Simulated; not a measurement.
# O4Na2Mn2, PBE +U: a self-consistent calculation at fixed positions

Program: an electronic-structure code (development build), plane waves with its own PAW datasets. The cell matches entry 1527537 of the Crystallography Open Database, at 1.003 times its volume per atom.

## Input

Lengths are in Å, energies in eV and positions fractional. Keys for the starting density, mixing and convergence are left out.

```yaml
crystal:
  lattice:
    - [2.8621522, 0.0, 0.0]
    - [0.0, 6.34498799, 0.0]
    - [0.0, 0.0, 4.79027572]
  atoms:
    - { symbol: O, position: [0.25, 0.172, 0.75] }
    - { symbol: O, position: [0.75, 0.828, 0.25] }
    - { symbol: Na, position: [0.25, 0.133, 0.25] }
    - { symbol: Na, position: [0.75, 0.867, 0.75] }
    - { symbol: O, position: [0.25, 0.582, 0.75] }
    - { symbol: O, position: [0.75, 0.418, 0.25] }
    - { symbol: Mn, position: [0.25, 0.6265, 0.25] }
    - { symbol: Mn, position: [0.75, 0.3735, 0.75] }
kpoints:
  mp_grid: { grid: [6, 3, 4], shift: [0.0, 0.0, 0.5] }
magnetization:
  spin_polarized: true
scf:
  occupations: { method: fermi_dirac, width: 0.0283 }
hamiltonian:
  pseudopotentials: { kind: paw }
  xc: pbe
  hubbard:
    projectors: all-electron-ortho-atomic
    sites: [{ species: Mn, l: d, u: 5.35, j: 0.45 }]
basis:
  ecutwfc: 420
```

## Result

- Free energy: -13039.9247 eV per cell, -1629.9906 eV per atom (its zero depends on the PAW datasets)
- Energy extrapolated to zero smearing: -13039.9247 eV per cell
- Valence electrons: 72
- k-points at the start of the run: 36 (the crystal's symmetry wasn't imposed)
- Spin: collinear
- Total spin moment of the cell: about 0.0 μB

Electrons near each atom are the smooth valence density's integral over a sphere (radii in Å: O 0.95, Na 1.40, Mn 1.40). The spheres may overlap, only waves up to 11 Å⁻¹ are summed, and the values aren't ionic charges. The spin moments are the program's own, from other spheres that don't overlap.

| Atom | Electrons | Spin moment, μB |
|---|---|---|
| O 1 | 5.73 | -0.02 |
| O 2 | 5.73 | 0.02 |
| Na 3 | 8.53 | 0.00 |
| Na 4 | 8.53 | 0.00 |
| O 5 | 5.73 | -0.10 |
| O 6 | 5.73 | 0.10 |
| Mn 7 | 14.97 | -3.34 |
| Mn 8 | 14.97 | 3.34 |

Long-wave Fourier components of the smooth valence density, as its integral over the cell times exp(-iG·r), in electrons:

| h k l | d, Å | Re | Im |
|---|---|---|---|
| 0 1 0 | 6.345 | -12.4 | 0.00 |
| 0 1 1 | 3.823 | 9.65 | 0.00 |
| 0 1 -1 | 3.823 | -9.65 | 0.00 |
| 0 2 0 | 3.172 | -2.21 | 0.00 |
| 0 2 1 | 2.645 | -17.4 | 0.00 |
| 0 2 -1 | 2.645 | 17.4 | 0.00 |
| 1 1 0 | 2.609 | 0.81 | 0.00 |
| 1 -1 0 | 2.609 | -0.81 | 0.00 |
| 1 0 1 | 2.457 | -14.6 | 0.00 |
| 1 0 -1 | 2.457 | 14.6 | 0.00 |
| 0 0 2 | 2.395 | -44.6 | 0.00 |
| 1 1 1 | 2.291 | 1.18 | 0.00 |
| 1 1 -1 | 2.291 | -1.18 | 0.00 |
| 1 -1 1 | 2.291 | 1.18 | 0.00 |

This state isn't known to be the ground state.
